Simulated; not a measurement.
# Ga2Na2H4K4, r2SCAN: a self-consistent calculation at fixed positions

Program: an electronic-structure code (development build), plane waves with its own PAW datasets. The cell is a known structure type with other elements put in, at an estimated volume. It was generated, and needn't be a real material.

## Input

Lengths are in Å, energies in eV and positions fractional. Keys for the starting density, mixing and convergence are left out.

```yaml
crystal:
  lattice:
    - [0.0, 0.0, 6.06675]
    - [6.26768, 0.0, 0.0]
    - [3.13384, 6.866678, -3.033375]
  atoms:
    - { symbol: Ga, position: [0.75, 0.5, 0.0] }
    - { symbol: Ga, position: [0.25, 0.5, 0.0] }
    - { symbol: Na, position: [0.25, 0.0, 0.0] }
    - { symbol: Na, position: [0.75, 0.0, 0.0] }
    - { symbol: H, position: [0.59198, 0.60648, 0.18396] }
    - { symbol: H, position: [0.40802, 0.39352, 0.81604] }
    - { symbol: H, position: [0.90802, 0.79044, 0.81604] }
    - { symbol: H, position: [0.09198, 0.20956, 0.18396] }
    - { symbol: K, position: [0.82476, 0.41737, 0.64952] }
    - { symbol: K, position: [0.17524, 0.58263, 0.35048] }
    - { symbol: K, position: [0.67524, 0.06689, 0.35048] }
    - { symbol: K, position: [0.32476, 0.93311, 0.64952] }
kpoints:
  mp_grid: { grid: [3, 3, 3], shift: [0.0, 0.0, 0.0] }
magnetization:
  spin_polarized: false
scf:
  occupations: { method: fermi_dirac, width: 0.1416 }
  lower_state_search: "off"
hamiltonian:
  pseudopotentials: { kind: paw }
  xc: r2scan
basis:
  ecutwfc: 500
```

## Result

- Free energy: -16786.8128 eV per cell, -1398.9011 eV per atom (its zero depends on the PAW datasets)
- Energy extrapolated to zero smearing: -16786.6727 eV per cell
- Valence electrons: 84
- k-points at the start of the run: 8
- Spin: not polarised

Electrons near each atom are the smooth valence density's integral over a sphere (radii in Å: Ga 1.40, Na 1.40, H 0.66, K 1.40). The spheres may overlap, only waves up to 11 Å⁻¹ are summed, and the values aren't ionic charges.

| Atom | Electrons |
|---|---|
| Ga 1 | 11.79 |
| Ga 2 | 11.79 |
| Na 3 | 8.29 |
| Na 4 | 8.29 |
| H 5 | 0.55 |
| H 6 | 0.55 |
| H 7 | 0.55 |
| H 8 | 0.55 |
| K 9 | 7.88 |
| K 10 | 7.88 |
| K 11 | 7.88 |
| K 12 | 7.88 |

Long-wave Fourier components of the smooth valence density, as its integral over the cell times exp(-iG·r), in electrons:

| h k l | d, Å | Re | Im |
|---|---|---|---|
| 0 0 1 | 6.867 | 23.9 | 0.00 |
| 0 1 0 | 5.702 | -7.60 | 0.00 |
| 0 1 1 | 5.702 | -7.60 | 0.00 |
| 0 1 2 | 3.697 | -6.75 | 0.00 |
| 0 1 -1 | 3.697 | -6.75 | 0.00 |
| 1 1 1 | 3.680 | 15.8 | 0.00 |
| 1 1 -1 | 3.680 | -15.8 | 0.00 |
| 1 -1 0 | 3.680 | -15.8 | 0.00 |
| 1 -1 -2 | 3.680 | 15.8 | 0.00 |
| 0 0 2 | 3.433 | 24.1 | 0.00 |
| 0 2 1 | 3.134 | 8.48 | 0.00 |
| 2 0 -1 | 3.033 | -8.39 | 0.00 |
| 0 2 0 | 2.851 | 40.9 | 0.00 |
| 0 2 2 | 2.851 | 40.9 | 0.00 |

This state isn't known to be the ground state.
